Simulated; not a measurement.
# In4Au4, RPBE: a self-consistent calculation at fixed positions

Program: an electronic-structure code (development build), plane waves with its own PAW datasets. The cell is a known structure type with other elements put in, at an estimated volume. It was generated, and needn't be a real material.

## Input

Lengths are in Å, energies in eV and positions fractional. Keys for the starting density, mixing and convergence are left out.

```yaml
crystal:
  lattice:
    - [7.687433, 0.0, 0.0]
    - [0.0, 4.54999, 0.0]
    - [0.0, 0.0, 5.898959]
  atoms:
    - { symbol: In, position: [0.18376, 0.25, 0.63762] }
    - { symbol: In, position: [0.31624, 0.75, 0.13762] }
    - { symbol: In, position: [0.68376, 0.25, 0.86238] }
    - { symbol: In, position: [0.81624, 0.75, 0.36238] }
    - { symbol: Au, position: [0.03735, 0.25, 0.13383] }
    - { symbol: Au, position: [0.46265, 0.75, 0.63383] }
    - { symbol: Au, position: [0.53735, 0.25, 0.36617] }
    - { symbol: Au, position: [0.96265, 0.75, 0.86617] }
kpoints:
  mp_grid: { grid: [3, 4, 3], shift: [0.5, 0.5, 0.0] }
magnetization:
  spin_polarized: false
scf:
  occupations: { method: fermi_dirac }
  lower_state_search: "off"
hamiltonian:
  pseudopotentials: { kind: paw }
  xc: rpbe
basis:
  ecutwfc: 420
```

## Result

- Free energy: -75080.1340 eV per cell, -9385.0167 eV per atom (its zero depends on the PAW datasets)
- Energy extrapolated to zero smearing: -75080.0817 eV per cell
- Valence electrons: 128
- k-points at the start of the run: 8
- Spin: not polarised

Electrons near each atom are the smooth valence density's integral over a sphere (radii in Å: In 1.40, Au 1.40). The spheres may overlap, only waves up to 11 Å⁻¹ are summed, and the values aren't ionic charges.

| Atom | Electrons |
|---|---|
| In 1 | 11.26 |
| In 2 | 11.26 |
| In 3 | 11.26 |
| In 4 | 11.26 |
| Au 5 | 17.76 |
| Au 6 | 17.76 |
| Au 7 | 17.76 |
| Au 8 | 17.76 |

Long-wave Fourier components of the smooth valence density, as the integral over the cell of the density times exp(-iG·r), in electrons:

| h k l | d, Å | Re | Im |
|---|---|---|---|
| 1 0 1 | 4.680 | 29.4 | 0.00 |
| 1 0 -1 | 4.680 | 29.4 | 0.00 |
| 2 0 0 | 3.844 | 25.7 | 0.00 |
| 0 1 1 | 3.603 | -13.9 | 0.00 |
| 0 1 -1 | 3.603 | 13.9 | 0.00 |
| 1 1 1 | 3.262 | 11.3 | 0.00 |
| 1 1 -1 | 3.262 | 11.3 | 0.00 |
| 1 -1 1 | 3.262 | -11.3 | 0.00 |
| 1 -1 -1 | 3.262 | -11.3 | 0.00 |
| 2 0 1 | 3.220 | 1.15 | 0.00 |
| 2 0 -1 | 3.220 | -1.15 | 0.00 |
| 0 0 2 | 2.950 | -9.84 | 0.00 |
| 2 1 0 | 2.936 | -42.7 | 0.00 |
| 2 -1 0 | 2.936 | 42.7 | 0.00 |

This state isn't known to be the ground state.
